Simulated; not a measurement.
# S4GeInCd, PBE: a self-consistent calculation at fixed positions

Program: an electronic-structure code (development build), plane waves with its own PAW datasets. The cell is a known structure type with other elements put in, at an estimated volume. It was generated, and needn't be a real material.

## Input

Lengths are in Å, energies in eV and positions fractional. Keys for the starting density, mixing and convergence are left out.

```yaml
crystal:
  lattice:
    - [3.950771, 0.0, 0.0]
    - [-1.975385, 3.421468, 0.0]
    - [0.0, 0.0, 12.841266]
  atoms:
    - { symbol: S, position: [0.0, 0.0, 0.342] }
    - { symbol: S, position: [0.3333, 0.6667, 0.102] }
    - { symbol: Ge, position: [0.3333, 0.6667, 0.286] }
    - { symbol: In, position: [0.3333, 0.6667, 0.804] }
    - { symbol: Cd, position: [0.0, 0.0, 0.537] }
    - { symbol: S, position: [0.6667, 0.3333, 0.923] }
    - { symbol: S, position: [0.3333, 0.6667, 0.611] }
kpoints:
  mp_grid: { grid: [5, 5, 2], shift: [0.0, 0.0, 0.0] }
magnetization:
  spin_polarized: false
scf:
  occupations: { method: fermi_dirac, width: 0.1464 }
  lower_state_search: "off"
hamiltonian:
  pseudopotentials: { kind: paw }
  xc: pbe
basis:
  ecutwfc: 420
```

## Result

- Free energy: -21755.8987 eV per cell, -3107.9855 eV per atom (its zero depends on the PAW datasets)
- Energy extrapolated to zero smearing: -21755.7914 eV per cell
- Valence electrons: 71
- k-points at the start of the run: 18
- Spin: not polarised

Electrons near each atom are the smooth valence density's integral over a sphere (radii in Å: S 1.32, Ge 1.40, In 1.40, Cd 1.40). The spheres may overlap, only waves up to 11 Å⁻¹ are summed, and the values aren't ionic charges.

| Atom | Electrons |
|---|---|
| S 1 | 5.41 |
| S 2 | 5.01 |
| Ge 3 | 12.92 |
| In 4 | 11.34 |
| Cd 5 | 18.85 |
| S 6 | 5.04 |
| S 7 | 5.46 |

Long-wave Fourier components of the smooth valence density, as its integral over the cell times exp(-iG·r), in electrons:

| h k l | d, Å | Re | Im |
|---|---|---|---|
| 0 0 1 | 12.841 | -15.6 | 1.07 |
| 0 0 2 | 6.421 | -0.71 | 3.26 |
| 0 0 3 | 4.280 | -8.55 | 17.0 |
| 0 1 0 | 3.421 | 3.69 | 18.9 |
| 1 0 0 | 3.421 | 3.69 | -18.9 |
| 1 -1 0 | 3.421 | 3.67 | 18.9 |
| 0 1 1 | 3.306 | -14.1 | -0.92 |
| 0 1 -1 | 3.306 | -20.0 | -2.95 |
| 1 0 1 | 3.306 | -20.0 | 2.95 |
| 1 0 -1 | 3.306 | -14.1 | 0.92 |
| 1 -1 1 | 3.306 | -14.1 | -0.92 |
| 1 -1 -1 | 3.306 | -20.0 | -2.95 |
| 0 0 4 | 3.210 | 7.58 | -28.9 |
| 0 1 2 | 3.019 | 15.6 | -19.5 |

This state isn't known to be the ground state.
